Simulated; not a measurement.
# CuCoP2O7, r2SCAN: a self-consistent calculation at fixed positions

Program: an electronic-structure code (development build), plane waves with its own PAW datasets. The cell is strained, with displaced atoms. It was generated, and needn't be a real material.

## Input

Lengths are in Å, energies in eV and positions fractional. Keys for the starting density, mixing and convergence are left out.

```yaml
crystal:
  lattice:
    - [1.678594, -4.155975, 0.108318]
    - [2.632339, 1.998556, 4.039665]
    - [-2.602144, -2.21025, 4.141947]
  atoms:
    - { symbol: Cu, position: [0.748278, 0.931222, 0.511634] }
    - { symbol: Co, position: [0.737059, 0.271087, 0.906086] }
    - { symbol: P, position: [0.295349, 0.396477, 0.450764] }
    - { symbol: P, position: [0.157036, 0.838265, 0.987298] }
    - { symbol: O, position: [0.988752, 0.250096, 0.579089] }
    - { symbol: O, position: [0.422098, 0.252408, 0.293657] }
    - { symbol: O, position: [0.505924, 0.548799, 0.582232] }
    - { symbol: O, position: [0.231755, 0.560284, 0.137686] }
    - { symbol: O, position: [0.446837, 0.962887, 0.863443] }
    - { symbol: O, position: [0.970911, 0.659942, 0.878122] }
    - { symbol: O, position: [0.898115, 0.979877, 0.152023] }
kpoints:
  mp_grid: { grid: [4, 4, 4], shift: [0.5, 0.0, 0.5] }
magnetization:
  spin_polarized: false
scf:
  occupations: { method: fermi_dirac, width: 0.0425 }
  lower_state_search: "off"
hamiltonian:
  pseudopotentials: { kind: paw }
  xc: r2scan
basis:
  ecutwfc: 500
```

## Result

- Free energy: -17254.6873 eV per cell, -1568.6079 eV per atom (its zero depends on the PAW datasets)
- Energy extrapolated to zero smearing: -17254.6768 eV per cell
- Valence electrons: 88
- k-points at the start of the run: 32
- Spin: not polarised

Electrons near each atom are the smooth valence density's integral over a sphere (radii in Å: Cu 1.40, Co 1.39, P 1.39, O 0.95). The spheres may overlap, only waves up to 11 Å⁻¹ are summed, and the values aren't ionic charges.

| Atom | Electrons |
|---|---|
| Cu 1 | 18.76 |
| Co 2 | 16.46 |
| P 3 | 10.72 |
| P 4 | 10.57 |
| O 5 | 6.10 |
| O 6 | 6.18 |
| O 7 | 5.90 |
| O 8 | 5.89 |
| O 9 | 6.20 |
| O 10 | 6.00 |
| O 11 | 5.82 |

Long-wave Fourier components of the smooth valence density, as its integral over the cell times exp(-iG·r), in electrons:

| h k l | d, Å | Re | Im |
|---|---|---|---|
| 0 0 1 | 5.090 | -1.21 | 8.04 |
| 0 1 0 | 5.017 | 9.88 | -7.49 |
| 1 0 0 | 4.288 | -0.29 | 20.9 |
| 0 1 1 | 4.087 | -6.29 | -4.70 |
| 1 0 1 | 3.790 | -7.03 | -5.98 |
| 1 -1 0 | 3.636 | -3.90 | 14.3 |
| 0 1 -1 | 3.215 | -9.06 | -4.64 |
| 1 -1 1 | 3.025 | -22.9 | -34.1 |
| 1 1 1 | 3.024 | 25.1 | -2.85 |
| 1 1 0 | 2.980 | 7.05 | 20.2 |
| 1 0 -1 | 2.931 | 15.4 | -5.55 |
| 1 -1 -1 | 2.897 | -26.9 | -7.60 |
| 0 0 2 | 2.545 | 17.8 | 5.05 |
| 0 1 2 | 2.522 | 17.1 | 4.47 |

This state isn't known to be the ground state.
